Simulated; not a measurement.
# O4Os, a composed functional +U: a self-consistent calculation at fixed positions

Program: an electronic-structure code (development build), plane waves with its own PAW datasets. The cell matches entry 2311032 of the Crystallography Open Database, at 1.010 times its volume per atom.

## Input

Lengths are in Å, energies in eV and positions fractional. Keys for the starting density, mixing and convergence are left out.

```yaml
crystal:
  lattice:
    - [4.34377885, 2.26719173, 0.0]
    - [4.34377885, -2.26719173, 0.0]
    - [2.22974294, 0.0, -4.21124846]
  atoms:
    - { symbol: O, position: [0.34, 0.92, 0.07] }
    - { symbol: O, position: [0.08, 0.66, 0.93] }
    - { symbol: O, position: [0.9, 0.32, 0.69] }
    - { symbol: O, position: [0.68, 0.1, 0.31] }
    - { symbol: Os, position: [0.0, 0.0, 0.0] }
kpoints:
  mp_grid: { grid: [5, 5, 4], shift: [0.5, 0.5, 0.0] }
magnetization:
  spin_polarized: false
scf:
  occupations: { method: gaussian, width: 0.0309 }
  lower_state_search: "off"
hamiltonian:
  pseudopotentials: { kind: paw }
  xc:
    exchange: { pbe: { weight: 1.0, kappa: 0.585, mu: 0.177 } }
    correlation: pbe
  hubbard:
    projectors: all-electron-ortho-atomic
    sites: [{ species: Os, l: d, u_eff: 2.0 }]
basis:
  ecutwfc: 420
```

## Result

- Free energy: -13558.2999 eV per cell, -2711.6600 eV per atom (its zero depends on the PAW datasets)
- Energy extrapolated to zero smearing: -13558.2999 eV per cell
- Valence electrons: 40
- k-points at the start of the run: 33
- Spin: not polarised

Electrons near each atom are the smooth valence density's integral over a sphere (radii in Å: O 0.95, Os 1.40). The spheres may overlap, only waves up to 11 Å⁻¹ are summed, and the values aren't ionic charges.

| Atom | Electrons |
|---|---|
| O 1 | 5.85 |
| O 2 | 5.85 |
| O 3 | 5.82 |
| O 4 | 5.82 |
| Os 5 | 18.17 |

Eigenvalues of the Hubbard occupation matrices (for one spin):

- Os 5 5d: 0.52 0.53 0.53 0.58 0.58

Long-wave Fourier components of the smooth valence density, as its integral over the cell times exp(-iG·r), in electrons:

| h k l | d, Å | Re | Im |
|---|---|---|---|
| 0 0 1 | 4.211 | 16.8 | 0.00 |
| 0 1 0 | 3.904 | 14.4 | -0.85 |
| 1 0 0 | 3.904 | 14.4 | 0.85 |
| 1 1 1 | 3.882 | 14.3 | 0.00 |
| 1 1 0 | 3.839 | 11.9 | 0.00 |
| 0 1 1 | 3.278 | 10.9 | 0.00 |
| 1 0 1 | 3.278 | 10.9 | 0.00 |
| 0 1 -1 | 2.574 | 7.55 | 13.8 |
| 1 0 -1 | 2.574 | 7.55 | -13.8 |
| 1 2 1 | 2.419 | 6.93 | -14.2 |
| 2 1 1 | 2.419 | 6.93 | 14.2 |
| 1 1 2 | 2.373 | -4.98 | 0.00 |
| 1 1 -1 | 2.343 | 2.20 | 0.00 |
| 1 -1 0 | 2.267 | -5.78 | 0.00 |

This state isn't known to be the ground state.
